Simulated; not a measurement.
# NaBa2ReO6, r2SCAN: a self-consistent calculation at fixed positions

Program: an electronic-structure code (development build), plane waves with its own PAW datasets. The cell is strained, with displaced atoms. It was generated, and needn't be a real material.

## Input

Lengths are in Å, energies in eV and positions fractional. Keys for the starting density, mixing and convergence are left out.

```yaml
crystal:
  lattice:
    - [-0.034165, 3.933364, 4.167183]
    - [4.430609, -0.134114, 4.267131]
    - [4.256329, 3.859033, 0.040166]
  atoms:
    - { symbol: Na, position: [0.479538, 0.463591, 0.564975] }
    - { symbol: Ba, position: [0.18633, 0.303654, 0.205306] }
    - { symbol: Ba, position: [0.785581, 0.794985, 0.697949] }
    - { symbol: Re, position: [0.014249, 0.999441, 0.988992] }
    - { symbol: O, position: [0.767966, 0.275682, 0.198226] }
    - { symbol: O, position: [0.253397, 0.770991, 0.153442] }
    - { symbol: O, position: [0.200165, 0.785557, 0.76141] }
    - { symbol: O, position: [0.784759, 0.241251, 0.794443] }
    - { symbol: O, position: [0.191869, 0.241663, 0.742623] }
    - { symbol: O, position: [0.715646, 0.779007, 0.231654] }
kpoints:
  mp_grid: { grid: [4, 4, 4], shift: [0.5, 0.5, 0.5] }
magnetization:
  spin_polarized: false
scf:
  occupations: { method: cold, width: 0.037 }
  lower_state_search: "off"
hamiltonian:
  pseudopotentials: { kind: paw }
  xc: r2scan
basis:
  ecutwfc: 500
```

## Result

- Free energy: -27714.8389 eV per cell, -2771.4839 eV per atom (its zero depends on the PAW datasets)
- Energy extrapolated to zero smearing: -27714.8389 eV per cell
- Valence electrons: 80
- k-points at the start of the run: 32
- Spin: not polarised

Electrons near each atom are the smooth valence density's integral over a sphere (radii in Å: Na 1.40, Ba 1.40, Re 1.40, O 0.95). The spheres may overlap, only waves up to 11 Å⁻¹ are summed, and the values aren't ionic charges.

| Atom | Electrons |
|---|---|
| Na 1 | 8.61 |
| Ba 2 | 7.39 |
| Ba 3 | 7.37 |
| Re 4 | 15.78 |
| O 5 | 5.65 |
| O 6 | 5.97 |
| O 7 | 5.75 |
| O 8 | 5.92 |
| O 9 | 5.83 |
| O 10 | 5.59 |

Long-wave Fourier components of the smooth valence density, as the integral over the cell of the density times exp(-iG·r), in electrons:

| h k l | d, Å | Re | Im |
|---|---|---|---|
| 0 1 0 | 4.963 | 6.08 | -1.84 |
| 1 0 0 | 4.812 | 11.4 | -1.06 |
| 1 1 1 | 4.751 | 6.71 | 0.64 |
| 0 0 1 | 4.701 | 10.8 | 4.67 |
| 0 1 1 | 4.355 | 16.8 | 1.58 |
| 1 1 0 | 4.195 | 17.8 | -0.93 |
| 1 0 1 | 3.959 | 19.1 | -0.24 |
| 1 2 1 | 3.071 | 12.3 | -1.44 |
| 1 -1 0 | 3.005 | 11.8 | 2.42 |
| 1 0 -1 | 2.974 | 10.7 | -3.28 |
| 0 1 -1 | 2.899 | 10.4 | -0.27 |
| 2 1 1 | 2.860 | 13.2 | -2.20 |
| 1 1 2 | 2.859 | 13.1 | 0.78 |
| 0 2 1 | 2.659 | -1.51 | 0.31 |

This state isn't known to be the ground state.
